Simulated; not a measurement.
# Au2Gd2, PBE: a self-consistent calculation at fixed positions

Program: an electronic-structure code (development build), plane waves with its own PAW datasets. The cell is strained, with displaced atoms. It was generated, and needn't be a real material.

## Input

Lengths are in Å, energies in eV and positions fractional. Keys for the starting density, mixing and convergence are left out.

```yaml
crystal:
  lattice:
    - [3.616027, -0.047736, -3.757564]
    - [-0.032159, 3.48317, 0.015577]
    - [3.404339, -0.016581, 3.545876]
  atoms:
    - { symbol: Au, position: [0.999997, 0.973638, 0.025104] }
    - { symbol: Au, position: [0.503097, 0.006048, 0.460003] }
    - { symbol: Gd, position: [0.986993, 0.462791, 0.484481] }
    - { symbol: Gd, position: [0.502837, 0.497695, 0.020167] }
kpoints:
  mp_grid: { grid: [4, 5, 4], shift: [0.0, 0.0, 0.5] }
magnetization:
  spin_polarized: false
scf:
  occupations: { method: fermi_dirac }
  lower_state_search: "off"
hamiltonian:
  pseudopotentials: { kind: paw }
  xc: pbe
basis:
  ecutwfc: 420
```

## Result

- Free energy: -44951.9925 eV per cell, -11237.9981 eV per atom (its zero depends on the PAW datasets)
- Energy extrapolated to zero smearing: -44951.1689 eV per cell
- Valence electrons: 74
- k-points at the start of the run: 40
- Spin: not polarised

Electrons near each atom are the smooth valence density's integral over a sphere (radii in Å: Au 1.40, Gd 1.40). The spheres may overlap, only waves up to 11 Å⁻¹ are summed, and the values aren't ionic charges.

| Atom | Electrons |
|---|---|
| Au 1 | 17.95 |
| Au 2 | 17.97 |
| Gd 3 | 15.95 |
| Gd 4 | 15.97 |

Long-wave Fourier components of the smooth valence density, as the integral over the cell of the density times exp(-iG·r), in electrons:

| h k l | d, Å | Re | Im |
|---|---|---|---|
| 1 0 0 | 5.210 | -0.04 | 1.78 |
| 0 0 1 | 4.912 | 0.26 | -9.62 |
| 1 0 -1 | 3.647 | 2.22 | -2.65 |
| 1 0 1 | 3.505 | 2.56 | 0.56 |
| 0 1 0 | 3.483 | 2.88 | -1.24 |
| 1 -1 0 | 2.921 | -0.04 | -0.87 |
| 1 1 0 | 2.870 | 0.37 | -0.68 |
| 0 1 -1 | 2.851 | -0.10 | 6.68 |
| 0 1 1 | 2.831 | -0.23 | 2.16 |
| 2 0 0 | 2.605 | 38.6 | 0.78 |
| 1 -1 -1 | 2.529 | 36.9 | -3.71 |
| 1 1 -1 | 2.509 | 35.9 | 3.14 |
| 1 -1 1 | 2.493 | 35.9 | -2.37 |
| 0 0 2 | 2.456 | 34.2 | 1.13 |

This state isn't known to be the ground state. Spin polarisation was switched off, and a magnetic state may lie much lower.
